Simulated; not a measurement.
# AuLi2Pt2, PBE: a self-consistent calculation at fixed positions

Program: an electronic-structure code (development build), plane waves with its own PAW datasets. The cell is a known structure type with other elements put in, at an estimated volume. It was generated, and needn't be a real material.

## Input

Lengths are in Å, energies in eV and positions fractional. Keys for the starting density, mixing and convergence are left out.

```yaml
crystal:
  lattice:
    - [0.0, 3.345738, 0.0]
    - [4.20607, 0.0, 0.0]
    - [2.103035, 1.672869, -5.259837]
  atoms:
    - { symbol: Au, position: [0.0, 0.0, 0.0] }
    - { symbol: Li, position: [0.265, 0.265, 0.47] }
    - { symbol: Li, position: [0.735, 0.735, 0.53] }
    - { symbol: Pt, position: [0.643, 0.143, 0.714] }
    - { symbol: Pt, position: [0.357, 0.857, 0.286] }
kpoints:
  mp_grid: { grid: [6, 5, 4], shift: [0.5, 0.5, 0.0] }
magnetization:
  spin_polarized: false
scf:
  occupations: { method: gaussian, width: 0.1852 }
  lower_state_search: "off"
hamiltonian:
  pseudopotentials: { kind: paw }
  xc: pbe
basis:
  ecutwfc: 420
```

## Result

- Free energy: -38597.5441 eV per cell, -7719.5088 eV per atom (its zero depends on the PAW datasets)
- Energy extrapolated to zero smearing: -38597.5272 eV per cell
- Valence electrons: 61
- k-points at the start of the run: 60
- Spin: not polarised

Electrons near each atom are the smooth valence density's integral over a sphere (radii in Å: Au 1.40, Li 1.40, Pt 1.40). The spheres may overlap, only waves up to 11 Å⁻¹ are summed, and the values aren't ionic charges.

| Atom | Electrons |
|---|---|
| Au 1 | 19.02 |
| Li 2 | 4.51 |
| Li 3 | 4.51 |
| Pt 4 | 17.68 |
| Pt 5 | 17.68 |

Long-wave Fourier components of the smooth valence density, as its integral over the cell times exp(-iG·r), in electrons:

| h k l | d, Å | Re | Im |
|---|---|---|---|
| 0 0 1 | 5.260 | 4.32 | 0.00 |
| 0 1 0 | 3.905 | 30.1 | 0.00 |
| 0 1 1 | 3.905 | 30.1 | 0.00 |
| 1 0 0 | 3.188 | -2.38 | 0.00 |
| 1 0 1 | 3.188 | -2.38 | 0.00 |
| 0 1 2 | 2.693 | -6.14 | 0.00 |
| 0 1 -1 | 2.693 | -6.15 | 0.00 |
| 0 0 2 | 2.630 | -3.58 | 0.00 |
| 1 1 1 | 2.618 | -5.30 | 0.00 |
| 1 -1 0 | 2.618 | -5.30 | 0.00 |
| 1 0 2 | 2.421 | 25.8 | 0.00 |
| 1 0 -1 | 2.421 | 25.8 | 0.00 |
| 1 1 0 | 2.344 | 9.44 | 0.00 |
| 1 1 2 | 2.344 | 9.44 | 0.00 |

This state isn't known to be the ground state.
